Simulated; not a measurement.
# O4Os2, r2SCAN0: a self-consistent calculation at fixed positions

Program: an electronic-structure code (development build), plane waves with its own PAW datasets. The cell is strained, with displaced atoms. It was generated, and needn't be a real material.

## Input

Lengths are in Å, energies in eV and positions fractional. Keys for the starting density, mixing and convergence are left out.

```yaml
crystal:
  lattice:
    - [4.335799, 0.01898, -0.014977]
    - [0.01898, 4.48395, -0.027622]
    - [-0.010592, -0.019535, 3.06917]
  atoms:
    - { symbol: O, position: [0.31911, 0.309376, 0.012861], spin: 0.0 }
    - { symbol: O, position: [0.18376, 0.804845, 0.498988], spin: 0.0 }
    - { symbol: O, position: [0.670723, 0.680512, 0.980944], spin: 0.0 }
    - { symbol: O, position: [0.800053, 0.186719, 0.492726], spin: 0.0 }
    - { symbol: Os, position: [0.011703, 0.997537, 0.013812], spin: 2.0 }
    - { symbol: Os, position: [0.488397, 0.487095, 0.499322], spin: 2.0 }
kpoints:
  mp_grid: { grid: [4, 4, 6], shift: [0, 0, 0] }
magnetization:
  spin_polarized: true
scf:
  occupations: { method: fermi_dirac }
hamiltonian:
  pseudopotentials: { kind: paw }
  xc: r2scan0
basis:
  ecutwfc: 500
```

## Result

- Free energy: -25054.2447 eV per cell, -4175.7074 eV per atom (its zero depends on the PAW datasets)
- Energy extrapolated to zero smearing: -25054.2427 eV per cell
- Valence electrons: 56
- k-points at the start of the run: 52
- Spin: collinear
- Total spin moment of the cell: about 0.0 μB

Electrons near each atom are the smooth valence density's integral over a sphere (radii in Å: O 0.95, Os 1.40). The spheres may overlap, only waves up to 11 Å⁻¹ are summed, and the values aren't ionic charges. The spin moments are the program's own, from other spheres that don't overlap.

| Atom | Electrons | Spin moment, μB |
|---|---|---|
| O 1 | 6.01 | -0.02 |
| O 2 | 5.98 | 0.01 |
| O 3 | 5.91 | 0.01 |
| O 4 | 5.94 | -0.05 |
| Os 5 | 15.70 | 0.07 |
| Os 6 | 16.13 | -0.03 |

Long-wave Fourier components of the smooth valence density, as the integral over the cell of the density times exp(-iG·r), in electrons:

| h k l | d, Å | Re | Im |
|---|---|---|---|
| 0 1 0 | 4.484 | -0.28 | -0.80 |
| 1 0 0 | 4.336 | -0.96 | -1.64 |
| 1 1 0 | 3.130 | 21.7 | 1.17 |
| 1 -1 0 | 3.103 | 20.7 | -1.05 |
| 0 0 1 | 3.069 | -0.06 | -0.89 |
| 0 1 -1 | 2.547 | 9.79 | 1.32 |
| 0 1 1 | 2.518 | 7.90 | -0.23 |
| 1 0 -1 | 2.513 | 8.91 | 0.49 |
| 1 0 1 | 2.497 | 7.67 | -1.02 |
| 0 2 0 | 2.242 | 2.50 | 0.64 |
| 1 1 -1 | 2.207 | -11.5 | -1.31 |
| 1 -1 1 | 2.186 | 11.6 | -0.63 |
| 1 -1 -1 | 2.178 | 11.5 | -0.08 |
| 1 1 1 | 2.177 | -10.4 | -2.86 |

A later search on this cell and these settings reached a state 84 meV per atom lower, so the state above isn't the ground state.
